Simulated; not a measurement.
# BaZn4P3, PBE: a self-consistent calculation at fixed positions

Program: an electronic-structure code (development build), plane waves with its own PAW datasets. The cell is a known structure type with other elements put in, then strained and with its atoms displaced. It was generated, and needn't be a real material.

## Input

Lengths are in Å, energies in eV and positions fractional. Keys for the starting density, mixing and convergence are left out.

```yaml
crystal:
  lattice:
    - [4.018673, -0.006449, -0.034566]
    - [-2.014922, 3.447394, 0.007769]
    - [-2.104839, 1.121521, 10.841511]
  atoms:
    - { symbol: Ba, position: [0.459636, 0.472665, 0.494862] }
    - { symbol: Zn, position: [0.049864, 0.854026, 0.256376] }
    - { symbol: Zn, position: [0.956116, 0.072063, 0.734596] }
    - { symbol: Zn, position: [0.358761, 0.721855, 0.913264] }
    - { symbol: Zn, position: [0.674491, 0.273573, 0.083294] }
    - { symbol: P, position: [0.219616, 0.775391, 0.688892] }
    - { symbol: P, position: [0.773562, 0.187952, 0.310737] }
    - { symbol: P, position: [0.00884, 0.979374, 0.006387] }
kpoints:
  mp_grid: { grid: [5, 5, 2], shift: [0.0, 0.5, 0.5] }
magnetization:
  spin_polarized: false
scf:
  occupations: { method: fermi_dirac, width: 0.0864 }
  lower_state_search: "off"
hamiltonian:
  pseudopotentials: { kind: paw }
  xc: pbe
basis:
  ecutwfc: 420
```

## Result

- Free energy: -21495.0554 eV per cell, -2686.8819 eV per atom (its zero depends on the PAW datasets)
- Energy extrapolated to zero smearing: -21495.0306 eV per cell
- Valence electrons: 73
- k-points at the start of the run: 25
- Spin: not polarised

Electrons near each atom are the smooth valence density's integral over a sphere (radii in Å: Ba 1.40, Zn 1.40, P 1.39). The spheres may overlap, only waves up to 11 Å⁻¹ are summed, and the values aren't ionic charges.

| Atom | Electrons |
|---|---|
| Ba 1 | 7.51 |
| Zn 2 | 11.44 |
| Zn 3 | 11.50 |
| Zn 4 | 11.34 |
| Zn 5 | 11.40 |
| P 6 | 4.84 |
| P 7 | 4.77 |
| P 8 | 4.71 |

Long-wave Fourier components of the smooth valence density, as its integral over the cell times exp(-iG·r), in electrons:

| h k l | d, Å | Re | Im |
|---|---|---|---|
| 0 0 1 | 10.826 | 10.4 | -0.32 |
| 0 0 2 | 5.413 | -5.52 | -0.83 |
| 0 0 3 | 3.609 | 5.81 | -0.43 |
| 1 -1 -1 | 3.461 | 6.15 | -3.79 |
| 1 0 0 | 3.440 | 6.38 | -0.48 |
| 0 1 0 | 3.427 | 10.0 | 2.88 |
| 1 0 -1 | 3.402 | -10.1 | 2.48 |
| 1 -1 0 | 3.390 | -1.20 | -0.61 |
| 0 1 1 | 3.365 | 0.30 | 2.90 |
| 1 -1 -2 | 3.209 | 2.92 | 2.44 |
| 0 1 -1 | 3.177 | 3.66 | -1.13 |
| 1 0 1 | 3.167 | 2.16 | 0.96 |
| 1 0 -2 | 3.080 | -33.1 | 2.83 |
| 1 -1 1 | 3.049 | -29.7 | 3.95 |

This state isn't known to be the ground state.
